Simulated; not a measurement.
# CeIn5Co, r2SCAN: a self-consistent calculation at fixed positions

Program: an electronic-structure code (development build), plane waves with its own PAW datasets. The cell matches entry 1524640 of the Crystallography Open Database, at 0.975 times its volume per atom.

## Input

Lengths are in Å, energies in eV and positions fractional. Keys for the starting density, mixing and convergence are left out.

```yaml
crystal:
  lattice:
    - [4.56258196, 0.0, 0.0]
    - [0.0, 4.56258196, 0.0]
    - [0.0, 0.0, 7.47704151]
  atoms:
    - { symbol: Ce, position: [0.0, 0.0, 0.0], spin: 1.0 }
    - { symbol: In, position: [0.0, 0.5, 0.3103] }
    - { symbol: In, position: [0.5, 0.0, 0.3103] }
    - { symbol: In, position: [0.0, 0.5, 0.6897] }
    - { symbol: In, position: [0.5, 0.0, 0.6897] }
    - { symbol: Co, position: [0.0, 0.0, 0.5], spin: -3.0 }
    - { symbol: In, position: [0.5, 0.5, 0.0] }
kpoints:
  mp_grid: { grid: [4, 4, 3], shift: [0.0, 0.0, 0.5] }
magnetization:
  spin_polarized: true
scf:
  occupations: { method: fermi_dirac }
hamiltonian:
  pseudopotentials: { kind: paw }
  xc: r2scan
basis:
  ecutwfc: 500
```

## Result

- Free energy: -39782.5653 eV per cell, -5683.2236 eV per atom (its zero depends on the PAW datasets)
- Energy extrapolated to zero smearing: -39782.4856 eV per cell
- Valence electrons: 94
- k-points at the start of the run: 26 (the crystal's symmetry wasn't imposed)
- Spin: collinear
- Total spin moment of the cell: about 0.7 μB

Electrons near each atom are the smooth valence density's integral over a sphere (radii in Å: Ce 1.40, In 1.40, Co 1.39). The spheres may overlap, only waves up to 11 Å⁻¹ are summed, and the values aren't ionic charges. The spin moments are the program's own, from other spheres that don't overlap.

| Atom | Electrons | Spin moment, μB |
|---|---|---|
| Ce 1 | 9.42 | 0.88 |
| In 2 | 11.56 | 0.01 |
| In 3 | 11.56 | 0.01 |
| In 4 | 11.56 | 0.01 |
| In 5 | 11.56 | 0.01 |
| Co 6 | 16.69 | -0.44 |
| In 7 | 11.55 | 0.03 |

Long-wave Fourier components of the smooth valence density, as its integral over the cell times exp(-iG·r), in electrons:

| h k l | d, Å | Re | Im |
|---|---|---|---|
| 0 0 1 | 7.477 | -11.7 | 0.00 |
| 0 1 0 | 4.563 | 12.6 | 0.00 |
| 1 0 0 | 4.563 | 12.6 | 0.00 |
| 0 1 1 | 3.895 | -16.9 | 0.00 |
| 0 1 -1 | 3.895 | -16.9 | 0.00 |
| 1 0 1 | 3.895 | -16.9 | 0.00 |
| 1 0 -1 | 3.895 | -16.9 | 0.00 |
| 0 0 2 | 3.739 | 3.22 | 0.00 |
| 1 1 0 | 3.226 | -6.01 | 0.00 |
| 1 -1 0 | 3.226 | -6.01 | 0.00 |
| 1 1 1 | 2.962 | 10.3 | 0.00 |
| 1 1 -1 | 2.962 | 10.3 | 0.00 |
| 1 -1 1 | 2.962 | 10.3 | 0.00 |
| 1 -1 -1 | 2.962 | 10.3 | 0.00 |

This state isn't known to be the ground state. An open f shell has many self-consistent states, and a run often ends in a higher one.
